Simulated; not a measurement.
# O4YBrIn2, PBE: a self-consistent calculation at fixed positions

Program: an electronic-structure code (development build), plane waves with its own PAW datasets. The cell is a known structure type with other elements put in, at an estimated volume. It was generated, and needn't be a real material.

## Input

Lengths are in Å, energies in eV and positions fractional. Keys for the starting density, mixing and convergence are left out.

```yaml
crystal:
  lattice:
    - [3.777209, 0.0, 0.0]
    - [0.0, 3.777209, 0.0]
    - [0.0, 0.0, 8.7186]
  atoms:
    - { symbol: O, position: [0.5, 0.0, 0.846] }
    - { symbol: O, position: [0.0, 0.5, 0.846] }
    - { symbol: O, position: [0.5, 0.0, 0.154] }
    - { symbol: O, position: [0.0, 0.5, 0.154] }
    - { symbol: "Y", position: [0.0, 0.0, 0.0] }
    - { symbol: Br, position: [0.0, 0.0, 0.5] }
    - { symbol: In, position: [0.5, 0.5, 0.7193] }
    - { symbol: In, position: [0.5, 0.5, 0.2807] }
kpoints:
  mp_grid: { grid: [5, 5, 2], shift: [0.0, 0.0, 0.5] }
magnetization:
  spin_polarized: false
scf:
  occupations: { method: methfessel_paxton, width: 0.1111 }
  lower_state_search: "off"
hamiltonian:
  pseudopotentials: { kind: paw }
  xc: pbe
basis:
  ecutwfc: 420
```

## Result

- Free energy: -20101.0789 eV per cell, -2512.6349 eV per atom (its zero depends on the PAW datasets)
- Energy extrapolated to zero smearing: -20101.0797 eV per cell
- Valence electrons: 68
- k-points at the start of the run: 6
- Spin: not polarised

Electrons near each atom are the smooth valence density's integral over a sphere (radii in Å: O 0.95, Y 1.40, Br 1.40, In 1.40). The spheres may overlap, only waves up to 11 Å⁻¹ are summed, and the values aren't ionic charges.

| Atom | Electrons |
|---|---|
| O 1 | 5.67 |
| O 2 | 5.67 |
| O 3 | 5.67 |
| O 4 | 5.67 |
| Y 5 | 9.08 |
| Br 6 | 6.02 |
| In 7 | 11.41 |
| In 8 | 11.41 |

Long-wave Fourier components of the smooth valence density, as its integral over the cell times exp(-iG·r), in electrons:

| h k l | d, Å | Re | Im |
|---|---|---|---|
| 0 0 1 | 8.719 | 12.3 | 0.00 |
| 0 0 2 | 4.359 | -13.6 | 0.00 |
| 0 1 0 | 3.777 | -6.96 | 0.00 |
| 1 0 0 | 3.777 | -6.96 | 0.00 |
| 0 1 1 | 3.466 | 5.81 | 0.00 |
| 0 1 -1 | 3.466 | 5.81 | 0.00 |
| 1 0 1 | 3.466 | 5.81 | 0.00 |
| 1 0 -1 | 3.466 | 5.81 | 0.00 |
| 0 0 3 | 2.906 | -6.89 | 0.00 |
| 0 1 2 | 2.855 | 20.9 | 0.00 |
| 0 1 -2 | 2.855 | 20.9 | 0.00 |
| 1 0 2 | 2.855 | 20.9 | 0.00 |
| 1 0 -2 | 2.855 | 20.9 | 0.00 |
| 1 1 0 | 2.671 | 3.64 | 0.00 |

This state isn't known to be the ground state.
